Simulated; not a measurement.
# Sb8Se8I8, r2SCAN: a self-consistent calculation at fixed positions

Program: an electronic-structure code (development build), plane waves with its own PAW datasets. The cell is a slab in vacuum. It was generated, and needn't be a real material.

## Input

Lengths are in Å, energies in eV and positions fractional. Keys for the starting density, mixing and convergence are left out.

```yaml
crystal:
  lattice:
    - [8.713192, 0.0, 0.0]
    - [-0.098518, 4.105078, 0.0]
    - [0.0, 0.0, 32.25499]
  atoms:
    - { symbol: Sb, position: [0.155793, 0.160987, 0.287148] }
    - { symbol: Sb, position: [0.18096, 0.062945, 0.61173] }
    - { symbol: Sb, position: [0.40839, 0.694134, 0.116952] }
    - { symbol: Sb, position: [0.408655, 0.627824, 0.450895] }
    - { symbol: Sb, position: [0.627722, 0.213792, 0.044327] }
    - { symbol: Sb, position: [0.673367, 0.132422, 0.375562] }
    - { symbol: Sb, position: [0.91596, 0.703436, 0.198871] }
    - { symbol: Sb, position: [0.937609, 0.555637, 0.53006] }
    - { symbol: Se, position: [0.849965, 0.152733, 0.264272] }
    - { symbol: Se, position: [0.877608, 0.068258, 0.59094] }
    - { symbol: Se, position: [0.658199, 0.741517, 0.096015] }
    - { symbol: Se, position: [0.685224, 0.615821, 0.427821] }
    - { symbol: Se, position: [0.341425, 0.176049, 0.06698] }
    - { symbol: Se, position: [0.368185, 0.15131, 0.391463] }
    - { symbol: Se, position: [0.184024, 0.693642, 0.228682] }
    - { symbol: Se, position: [0.221198, 0.580396, 0.554196] }
    - { symbol: I, position: [0.507127, 0.200978, 0.187805] }
    - { symbol: I, position: [0.54703, 0.133216, 0.513745] }
    - { symbol: I, position: [0.978939, 0.776591, 0.020022] }
    - { symbol: I, position: [0.029831, 0.65496, 0.356076] }
    - { symbol: I, position: [0.030318, 0.192936, 0.137519] }
    - { symbol: I, position: [0.064965, 0.078504, 0.460178] }
    - { symbol: I, position: [0.49691, 0.60094, 0.301143] }
    - { symbol: I, position: [0.510846, 0.516645, 0.630667] }
kpoints:
  mp_grid: { grid: [2, 5, 1], shift: [0.0, 0.5, 0.0] }
magnetization:
  spin_polarized: false
scf:
  occupations: { method: fermi_dirac }
  lower_state_search: "off"
hamiltonian:
  pseudopotentials: { kind: paw }
  xc: r2scan
basis:
  ecutwfc: 500
```

## Result

- Free energy: -156045.9804 eV per cell, -6501.9159 eV per atom (its zero depends on the PAW datasets)
- Energy extrapolated to zero smearing: -156045.9261 eV per cell
- Valence electrons: 384
- k-points at the start of the run: 6
- Spin: not polarised

Electrons near each atom are the smooth valence density's integral over a sphere (radii in Å: Sb 1.40, Se 1.40, I 1.40). The spheres may overlap, only waves up to 11 Å⁻¹ are summed, and the values aren't ionic charges.

| Atom | Electrons |
|---|---|
| Sb 1 | 12.81 |
| Sb 2 | 12.81 |
| Sb 3 | 13.17 |
| Sb 4 | 12.93 |
| Sb 5 | 12.95 |
| Sb 6 | 12.89 |
| Sb 7 | 12.90 |
| Sb 8 | 12.84 |
| Se 9 | 14.87 |
| Se 10 | 14.88 |
| Se 11 | 15.27 |
| Se 12 | 15.13 |
| Se 13 | 15.07 |
| Se 14 | 14.94 |
| Se 15 | 15.05 |
| Se 16 | 14.96 |
| I 17 | 15.05 |
| I 18 | 15.09 |
| I 19 | 15.02 |
| I 20 | 15.07 |
| I 21 | 15.09 |
| I 22 | 15.04 |
| I 23 | 15.05 |
| I 24 | 15.02 |

Long-wave Fourier components of the smooth valence density, as its integral over the cell times exp(-iG·r), in electrons:

| h k l | d, Å | Re | Im |
|---|---|---|---|
| 0 0 1 | 32.255 | -77.2 | -146 |
| 0 0 2 | 16.128 | 48.4 | -63.0 |
| 0 0 3 | 10.752 | -8.04 | -7.88 |
| 1 0 0 | 8.711 | -6.34 | -11.8 |
| 1 0 1 | 8.409 | -4.03 | 13.5 |
| 1 0 -1 | 8.409 | -1.25 | 10.0 |
| 0 0 4 | 8.064 | -20.2 | -40.7 |
| 1 0 2 | 7.664 | -20.4 | 6.99 |
| 1 0 -2 | 7.664 | -3.92 | 7.27 |
| 1 0 3 | 6.768 | 10.2 | 56.6 |
| 1 0 -3 | 6.768 | -19.2 | -46.4 |
| 0 0 5 | 6.451 | 24.1 | -30.9 |
| 1 0 4 | 5.917 | 30.0 | -4.73 |
| 1 0 -4 | 5.917 | 37.9 | 10.5 |

This state isn't known to be the ground state.
